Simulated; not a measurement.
# O8Al4Ca2, PBE: a self-consistent calculation at fixed positions

Program: an electronic-structure code (development build), plane waves with its own PAW datasets. The cell is a slab in vacuum. It was generated, and needn't be a real material.

## Input

Lengths are in Å, energies in eV and positions fractional. Keys for the starting density, mixing and convergence are left out.

```yaml
crystal:
  lattice:
    - [5.532293, 0.0, 0.0]
    - [-1.676875, -6.756926, 0.0]
    - [0.0, 0.0, 15.801639]
  atoms:
    - { symbol: O, position: [0.648342, 0.069673, 0.063704] }
    - { symbol: O, position: [0.325656, 0.911556, 0.176308] }
    - { symbol: O, position: [0.14015, 0.077612, 0.062467] }
    - { symbol: O, position: [0.842788, 0.896003, 0.184844] }
    - { symbol: Al, position: [0.340999, 0.889002, 0.05939] }
    - { symbol: Al, position: [0.647269, 0.113531, 0.187635] }
    - { symbol: Ca, position: [0.720556, 0.423415, 0.068765] }
    - { symbol: Ca, position: [0.273234, 0.555866, 0.192212] }
    - { symbol: O, position: [0.556374, 0.679906, 0.061575] }
    - { symbol: O, position: [0.471168, 0.306715, 0.180034] }
    - { symbol: O, position: [0.048617, 0.697774, 0.061478] }
    - { symbol: O, position: [0.926597, 0.285696, 0.183572] }
    - { symbol: Al, position: [0.831299, 0.860235, 0.062918] }
    - { symbol: Al, position: [0.149517, 0.105623, 0.177339] }
kpoints:
  mp_grid: { grid: [4, 3, 1], shift: [0.0, 0.5, 0.0] }
magnetization:
  spin_polarized: false
scf:
  occupations: { method: fermi_dirac }
  lower_state_search: "off"
hamiltonian:
  pseudopotentials: { kind: paw }
  xc: pbe
basis:
  ecutwfc: 420
```

## Result

- Free energy: -10339.3903 eV per cell, -738.5279 eV per atom (its zero depends on the PAW datasets)
- Energy extrapolated to zero smearing: -10339.3903 eV per cell
- Valence electrons: 80
- k-points at the start of the run: 7
- Spin: not polarised

Electrons near each atom are the smooth valence density's integral over a sphere (radii in Å: O 0.95, Al 1.40, Ca 1.40). The spheres may overlap, only waves up to 11 Å⁻¹ are summed, and the values aren't ionic charges.

| Atom | Electrons |
|---|---|
| O 1 | 5.80 |
| O 2 | 5.83 |
| O 3 | 5.79 |
| O 4 | 5.71 |
| Al 5 | 3.62 |
| Al 6 | 3.70 |
| Ca 7 | 8.65 |
| Ca 8 | 8.44 |
| O 9 | 5.78 |
| O 10 | 5.77 |
| O 11 | 5.78 |
| O 12 | 5.80 |
| Al 13 | 3.87 |
| Al 14 | 3.55 |

Long-wave Fourier components of the smooth valence density, as its integral over the cell times exp(-iG·r), in electrons:

| h k l | d, Å | Re | Im |
|---|---|---|---|
| 0 0 1 | 15.802 | 52.0 | -51.1 |
| 0 0 2 | 7.901 | 0.90 | -53.9 |
| 0 1 0 | 6.757 | 2.83 | 0.36 |
| 0 1 1 | 6.213 | 0.28 | 0.94 |
| 0 1 -1 | 6.213 | 4.46 | 3.62 |
| 1 0 0 | 5.369 | -2.19 | 1.74 |
| 0 0 3 | 5.267 | -19.7 | -20.9 |
| 0 1 2 | 5.135 | 0.68 | 3.13 |
| 0 1 -2 | 5.135 | 1.55 | 7.39 |
| 1 0 1 | 5.084 | -3.84 | 6.00 |
| 1 0 -1 | 5.084 | 0.66 | 3.24 |
| 1 -1 0 | 4.805 | -2.79 | -1.71 |
| 1 -1 1 | 4.597 | 0.56 | -2.86 |
| 1 -1 -1 | 4.597 | -3.99 | -6.86 |

This state isn't known to be the ground state.
